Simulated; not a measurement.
# Li2Sm2O4, PBE: a self-consistent calculation at fixed positions

Program: an electronic-structure code (development build), plane waves with its own PAW datasets. The cell is a known structure type with other elements put in, at an estimated volume. It was generated, and needn't be a real material.

## Input

Lengths are in Å, energies in eV and positions fractional. Keys for the starting density, mixing and convergence are left out.

```yaml
crystal:
  lattice:
    - [0.0, 5.57279912, 0.0]
    - [-1.60872926, 0.92879985, 5.35352006]
    - [1.60872926, 0.92879985, 5.35352006]
  atoms:
    - { symbol: Li, position: [0.0, 0.0, 0.0] }
    - { symbol: Li, position: [0.5, 0.5, 0.5] }
    - { symbol: Sm, position: [0.25, 0.25, 0.25] }
    - { symbol: Sm, position: [0.75, 0.75, 0.75] }
    - { symbol: O, position: [0.38015, 0.85955, 0.85955] }
    - { symbol: O, position: [0.88015, 0.35955, 0.35955] }
    - { symbol: O, position: [0.11985, 0.64045, 0.64045] }
    - { symbol: O, position: [0.61985, 0.14045, 0.14045] }
kpoints:
  mp_grid: { grid: [4, 6, 6], shift: [0.5, 0.0, 0.0] }
magnetization:
  spin_polarized: true
scf:
  occupations: { method: gaussian, width: 0.0618 }
hamiltonian:
  pseudopotentials: { kind: paw }
  xc: pbe
basis:
  ecutwfc: 420
```

## Result

- Free energy: -19176.6066 eV per cell, -2397.0758 eV per atom (its zero depends on the PAW datasets)
- Energy extrapolated to zero smearing: -19176.6020 eV per cell
- Valence electrons: 62
- k-points at the start of the run: 72 (the crystal's symmetry wasn't imposed)
- Spin: collinear
- Total spin moment of the cell: about 10.0 μB

Electrons near each atom are the smooth valence density's integral over a sphere (radii in Å: Li 1.40, Sm 1.40, O 0.95). The spheres may overlap, only waves up to 11 Å⁻¹ are summed, and the values aren't ionic charges. The spin moments are the program's own, from other spheres that don't overlap.

| Atom | Electrons | Spin moment, μB |
|---|---|---|
| Li 1 | 2.63 | 0.00 |
| Li 2 | 2.63 | 0.00 |
| Sm 3 | 14.32 | 4.84 |
| Sm 4 | 14.32 | 4.84 |
| O 5 | 5.74 | -0.09 |
| O 6 | 5.75 | -0.08 |
| O 7 | 5.74 | -0.09 |
| O 8 | 5.75 | -0.08 |

Long-wave Fourier components of the smooth valence density, as its integral over the cell times exp(-iG·r), in electrons:

| h k l | d, Å | Re | Im |
|---|---|---|---|
| 0 1 1 | 5.354 | -25.1 | 0.00 |
| 1 0 1 | 2.745 | -11.3 | 0.00 |
| 1 1 0 | 2.745 | -11.3 | 0.00 |
| 2 0 0 | 2.745 | -11.3 | 0.00 |
| 0 2 2 | 2.677 | 3.50 | 0.00 |
| 1 0 -1 | 2.632 | 2.25 | 0.00 |
| 1 -1 0 | 2.632 | 2.25 | 0.00 |
| 2 1 1 | 2.632 | 2.25 | 0.00 |
| 1 1 2 | 2.289 | 29.9 | 0.00 |
| 1 2 1 | 2.289 | 29.9 | 0.00 |
| 2 -1 -1 | 2.289 | 29.9 | 0.00 |
| 1 -2 -1 | 2.105 | -3.87 | 0.00 |
| 1 -1 -2 | 2.105 | -3.87 | 0.00 |
| 2 2 2 | 2.105 | -3.86 | 0.00 |

This state isn't known to be the ground state. An open f shell has many self-consistent states, and a run often ends in a higher one.
